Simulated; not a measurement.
# BaPd2As2, r2SCAN: a self-consistent calculation at fixed positions

Program: an electronic-structure code (development build), plane waves with its own PAW datasets. The cell is a known structure type with other elements put in, at an estimated volume. It was generated, and needn't be a real material.

## Input

Lengths are in Å, energies in eV and positions fractional. Keys for the starting density, mixing and convergence are left out.

```yaml
crystal:
  lattice:
    - [0.0, 4.40268674, 0.0]
    - [4.40268674, 0.0, 0.0]
    - [2.20134288, 2.20134288, -5.19770457]
  atoms:
    - { symbol: Ba, position: [0.0, 0.0, 0.0] }
    - { symbol: Pd, position: [0.75, 0.25, 0.5] }
    - { symbol: Pd, position: [0.25, 0.75, 0.5] }
    - { symbol: As, position: [0.3842, 0.3842, 0.2316] }
    - { symbol: As, position: [0.6158, 0.6158, 0.7684] }
kpoints:
  mp_grid: { grid: [5, 5, 4], shift: [0.5, 0.5, 0.5] }
magnetization:
  spin_polarized: false
scf:
  occupations: { method: fermi_dirac, width: 0.0238 }
  lower_state_search: "off"
hamiltonian:
  pseudopotentials: { kind: paw }
  xc: r2scan
basis:
  ecutwfc: 500
```

## Result

- Free energy: -29669.0489 eV per cell, -5933.8098 eV per atom (its zero depends on the PAW datasets)
- Energy extrapolated to zero smearing: -29669.0458 eV per cell
- Valence electrons: 76
- k-points at the start of the run: 30
- Spin: not polarised

Electrons near each atom are the smooth valence density's integral over a sphere (radii in Å: Ba 1.40, Pd 1.40, As 1.40). The spheres may overlap, only waves up to 11 Å⁻¹ are summed, and the values aren't ionic charges.

| Atom | Electrons |
|---|---|
| Ba 1 | 7.47 |
| Pd 2 | 17.36 |
| Pd 3 | 17.36 |
| As 4 | 14.27 |
| As 5 | 14.27 |

Long-wave Fourier components of the smooth valence density, as its integral over the cell times exp(-iG·r), in electrons:

| h k l | d, Å | Re | Im |
|---|---|---|---|
| 0 0 1 | 5.198 | -21.2 | 0.00 |
| 0 1 0 | 4.054 | -12.3 | 0.00 |
| 0 1 1 | 4.054 | -12.3 | 0.00 |
| 1 0 0 | 4.054 | -12.3 | 0.00 |
| 1 0 1 | 4.054 | -12.3 | 0.00 |
| 1 1 1 | 3.113 | 0.11 | 0.00 |
| 1 -1 0 | 3.113 | 0.12 | 0.00 |
| 0 1 2 | 2.723 | 13.6 | 0.00 |
| 0 1 -1 | 2.723 | 13.6 | 0.00 |
| 1 0 2 | 2.723 | 13.6 | 0.00 |
| 1 0 -1 | 2.723 | 13.6 | 0.00 |
| 1 1 0 | 2.671 | 25.9 | 0.00 |
| 1 1 2 | 2.671 | 26.0 | 0.00 |
| 1 -1 1 | 2.671 | 26.0 | 0.00 |

This state isn't known to be the ground state.
